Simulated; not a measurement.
# ClFH2, PBE: a self-consistent calculation at fixed positions

Program: an electronic-structure code (development build), plane waves with its own PAW datasets. The system is an isolated atom, molecule or cluster in a periodic box.

## Input

Lengths are in Å, energies in eV and positions fractional. Keys for the starting density, mixing and convergence are left out.

```yaml
crystal:
  lattice:
    - [10.76018, 0.0, 0.0]
    - [0.0, 10.76018, 0.0]
    - [0.0, 0.0, 10.76018]
  atoms:
    - { symbol: Cl, position: [0.5, 0.5, 0.5] }
    - { symbol: F, position: [0.625553901, 0.5, 0.551579654] }
    - { symbol: H, position: [0.442056806, 0.600360556, 0.547608076] }
    - { symbol: H, position: [0.442056806, 0.399639444, 0.547608076] }
kpoints:
  mp_grid: { grid: [1, 1, 1], shift: [0.0, 0.0, 0.0] }
magnetization:
  spin_polarized: false
scf:
  occupations: { method: cold, width: 0.1612 }
  lower_state_search: "off"
hamiltonian:
  pseudopotentials: { kind: paw }
  xc: pbe
basis:
  ecutwfc: 420
```

## Result

- Free energy: -1910.5007 eV per cell, -477.6252 eV per atom (its zero depends on the PAW datasets)
- Energy extrapolated to zero smearing: -1910.5092 eV per cell
- Valence electrons: 16
- k-points at the start of the run: 1
- Spin: not polarised

Electrons near each atom are the smooth valence density's integral over a sphere (radii in Å: Cl 1.28, F 0.96, H 0.66). The spheres may overlap, only waves up to 11 Å⁻¹ are summed, and the values aren't ionic charges.

| Atom | Electrons |
|---|---|
| Cl 1 | 7.91 |
| F 2 | 6.99 |
| H 3 | 0.69 |
| H 4 | 0.69 |

Long-wave Fourier components of the smooth valence density, as its integral over the cell times exp(-iG·r), in electrons:

| h k l | d, Å | Re | Im |
|---|---|---|---|
| 0 0 1 | 10.760 | -14.9 | 2.66 |
| 0 1 0 | 10.760 | -15.1 | 0.00 |
| 1 0 0 | 10.760 | -13.0 | 4.32 |
| 0 1 1 | 7.609 | 14.0 | -2.50 |
| 0 1 -1 | 7.609 | 14.0 | 2.50 |
| 1 0 1 | 7.609 | 10.7 | -5.90 |
| 1 0 -1 | 7.609 | 13.7 | -2.06 |
| 1 1 0 | 7.609 | 12.3 | -4.29 |
| 1 -1 0 | 7.609 | 12.3 | -4.29 |
| 1 1 1 | 6.212 | -9.99 | 5.75 |
| 1 1 -1 | 6.212 | -12.9 | 2.16 |
| 1 -1 1 | 6.212 | -9.99 | 5.75 |
| 1 -1 -1 | 6.212 | -12.9 | 2.16 |
| 0 0 2 | 5.380 | 12.0 | -4.64 |

This state isn't known to be the ground state.
